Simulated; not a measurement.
# Li6AsP, r2SCAN: a self-consistent calculation at fixed positions

Program: an electronic-structure code (development build), plane waves with its own PAW datasets. The cell is a crystal's, with a point defect. It was generated, and needn't be a real material.

## Input

Lengths are in Å, energies in eV and positions fractional. Keys for the starting density, mixing and convergence are left out.

```yaml
crystal:
  lattice:
    - [4.365493, 0.066945, 0.031622]
    - [-2.12477, 3.539048, -0.03114]
    - [0.056509, -0.031632, 7.652111]
  atoms:
    - { symbol: Li, position: [0.970252, 0.004491, 0.234677] }
    - { symbol: Li, position: [0.944077, 0.922985, 0.748648] }
    - { symbol: Li, position: [0.351985, 0.699123, 0.618044] }
    - { symbol: Li, position: [0.613717, 0.326814, 0.101082] }
    - { symbol: Li, position: [0.291748, 0.691628, 0.945529] }
    - { symbol: Li, position: [0.620613, 0.294571, 0.412752] }
    - { symbol: As, position: [0.303519, 0.62873, 0.272501] }
    - { symbol: P, position: [0.664713, 0.348317, 0.743507] }
kpoints:
  mp_grid: { grid: [5, 5, 3], shift: [0.0, 0.5, 0.0] }
magnetization:
  spin_polarized: false
scf:
  occupations: { method: fermi_dirac, width: 0.0159 }
  lower_state_search: "off"
hamiltonian:
  pseudopotentials: { kind: paw }
  xc: r2scan
total_charge: 1
basis:
  ecutwfc: 500
```

## Result

- Free energy: -6863.4855 eV per cell, -857.9357 eV per atom (its zero depends on the PAW datasets)
- Energy extrapolated to zero smearing: -6863.4844 eV per cell
- Valence electrons: 37
- k-points at the start of the run: 38
- Spin: not polarised

Electrons near each atom are the smooth valence density's integral over a sphere (radii in Å: Li 1.40, As 1.40, P 1.39). The spheres may overlap, only waves up to 11 Å⁻¹ are summed, and the values aren't ionic charges.

| Atom | Electrons |
|---|---|
| Li 1 | 2.97 |
| Li 2 | 3.07 |
| Li 3 | 2.77 |
| Li 4 | 2.69 |
| Li 5 | 2.64 |
| Li 6 | 2.77 |
| As 7 | 14.12 |
| P 8 | 4.39 |

Long-wave Fourier components of the smooth valence density, as its integral over the cell times exp(-iG·r), in electrons:

| h k l | d, Å | Re | Im |
|---|---|---|---|
| 0 0 1 | 7.651 | -1.54 | -9.79 |
| 0 0 2 | 3.826 | -14.9 | 1.68 |
| 1 0 0 | 3.777 | -6.16 | -8.33 |
| 1 -1 0 | 3.672 | -6.52 | 6.99 |
| 0 1 0 | 3.571 | -8.34 | 7.06 |
| 1 0 1 | 3.398 | -8.26 | 3.63 |
| 1 0 -1 | 3.376 | 10.5 | -2.32 |
| 1 -1 1 | 3.333 | 9.43 | 2.09 |
| 1 -1 -1 | 3.289 | -8.06 | -4.78 |
| 0 1 -1 | 3.247 | -3.77 | -6.46 |
| 0 1 1 | 3.225 | 5.22 | 5.51 |
| 1 0 2 | 2.699 | 1.13 | 5.59 |
| 1 0 -2 | 2.677 | -3.42 | 6.05 |
| 1 -1 2 | 2.672 | -2.30 | -8.84 |

This state isn't known to be the ground state.
